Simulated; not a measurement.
# H4O4Pb4Br4SnSe2, PBE: a self-consistent calculation at fixed positions

Program: an electronic-structure code (development build), plane waves with its own PAW datasets. The cell is a stack of two films. It was generated, and needn't be a real material.

## Input

Lengths are in Å, energies in eV and positions fractional. Keys for the starting density, mixing and convergence are left out.

```yaml
crystal:
  lattice:
    - [4.054905, 0.067083, -0.120292]
    - [-0.114883, -6.392661, -0.120004]
    - [-0.446861, 0.260307, 14.356042]
  atoms:
    - { symbol: H, position: [0.53533, 0.06334, 0.108294] }
    - { symbol: H, position: [0.040365, 0.956851, 0.49224] }
    - { symbol: H, position: [0.551043, 0.57039, 0.669262] }
    - { symbol: H, position: [0.064654, 0.45654, 0.278765] }
    - { symbol: O, position: [0.53646, 0.140395, 0.167221] }
    - { symbol: O, position: [0.038537, 0.869218, 0.552206] }
    - { symbol: O, position: [0.558256, 0.640079, 0.607238] }
    - { symbol: O, position: [0.037792, 0.373921, 0.221032] }
    - { symbol: Pb, position: [0.53736, 0.941883, 0.644117] }
    - { symbol: Pb, position: [0.041931, 0.053522, 0.251678] }
    - { symbol: Pb, position: [0.547854, 0.439263, 0.130362] }
    - { symbol: Pb, position: [0.041606, 0.55864, 0.512915] }
    - { symbol: Br, position: [0.036155, 0.799682, 0.058609] }
    - { symbol: Br, position: [0.550627, 0.203031, 0.438578] }
    - { symbol: Br, position: [0.0271, 0.31931, 0.715731] }
    - { symbol: Br, position: [0.551231, 0.71954, 0.33132] }
    - { symbol: Sn, position: [0.986542, 0.922688, 0.94065] }
    - { symbol: Se, position: [0.020313, 0.182636, 0.810153] }
    - { symbol: Se, position: [0.493122, 0.676503, 0.878134] }
kpoints:
  mp_grid: { grid: [5, 3, 2], shift: [0.0, 0.0, 0.5] }
magnetization:
  spin_polarized: false
scf:
  occupations: { method: fermi_dirac }
  lower_state_search: "off"
hamiltonian:
  pseudopotentials: { kind: paw }
  xc: pbe
basis:
  ecutwfc: 420
```

## Result

- Free energy: -78037.5412 eV per cell, -4107.2390 eV per atom (its zero depends on the PAW datasets)
- Energy extrapolated to zero smearing: -78037.5120 eV per cell
- Valence electrons: 158
- k-points at the start of the run: 15
- Spin: not polarised

Electrons near each atom are the smooth valence density's integral over a sphere (radii in Å: H 0.66, O 0.95, Pb 1.40, Br 1.40, Sn 1.40, Se 1.40). The spheres may overlap, only waves up to 11 Å⁻¹ are summed, and the values aren't ionic charges.

| Atom | Electrons |
|---|---|
| H 1 | 1.07 |
| H 2 | 0.86 |
| H 3 | 0.94 |
| H 4 | 1.05 |
| O 5 | 5.95 |
| O 6 | 5.85 |
| O 7 | 5.90 |
| O 8 | 5.90 |
| Pb 9 | 12.10 |
| Pb 10 | 11.99 |
| Pb 11 | 12.09 |
| Pb 12 | 12.02 |
| Br 13 | 7.02 |
| Br 14 | 6.08 |
| Br 15 | 8.38 |
| Br 16 | 6.08 |
| Sn 17 | 13.08 |
| Se 18 | 16.36 |
| Se 19 | 14.98 |

Long-wave Fourier components of the smooth valence density, as its integral over the cell times exp(-iG·r), in electrons:

| h k l | d, Å | Re | Im |
|---|---|---|---|
| 0 0 1 | 14.329 | 5.28 | 8.44 |
| 0 0 2 | 7.164 | -7.42 | -6.35 |
| 0 1 0 | 6.386 | 10.1 | 6.09 |
| 0 1 -1 | 5.918 | 17.5 | -8.56 |
| 0 1 1 | 5.752 | -6.44 | 3.91 |
| 0 1 -2 | 4.861 | -3.55 | 25.4 |
| 0 0 3 | 4.776 | -25.7 | 26.3 |
| 0 1 2 | 4.679 | -12.8 | 36.3 |
| 1 0 0 | 4.047 | 9.96 | 0.36 |
| 1 0 -1 | 3.959 | -0.09 | -1.86 |
| 0 1 -3 | 3.897 | 43.0 | 5.94 |
| 1 0 1 | 3.833 | 0.41 | 2.63 |
| 0 1 3 | 3.756 | -7.39 | 29.3 |
| 1 0 -2 | 3.621 | -4.73 | -12.4 |

This state isn't known to be the ground state.
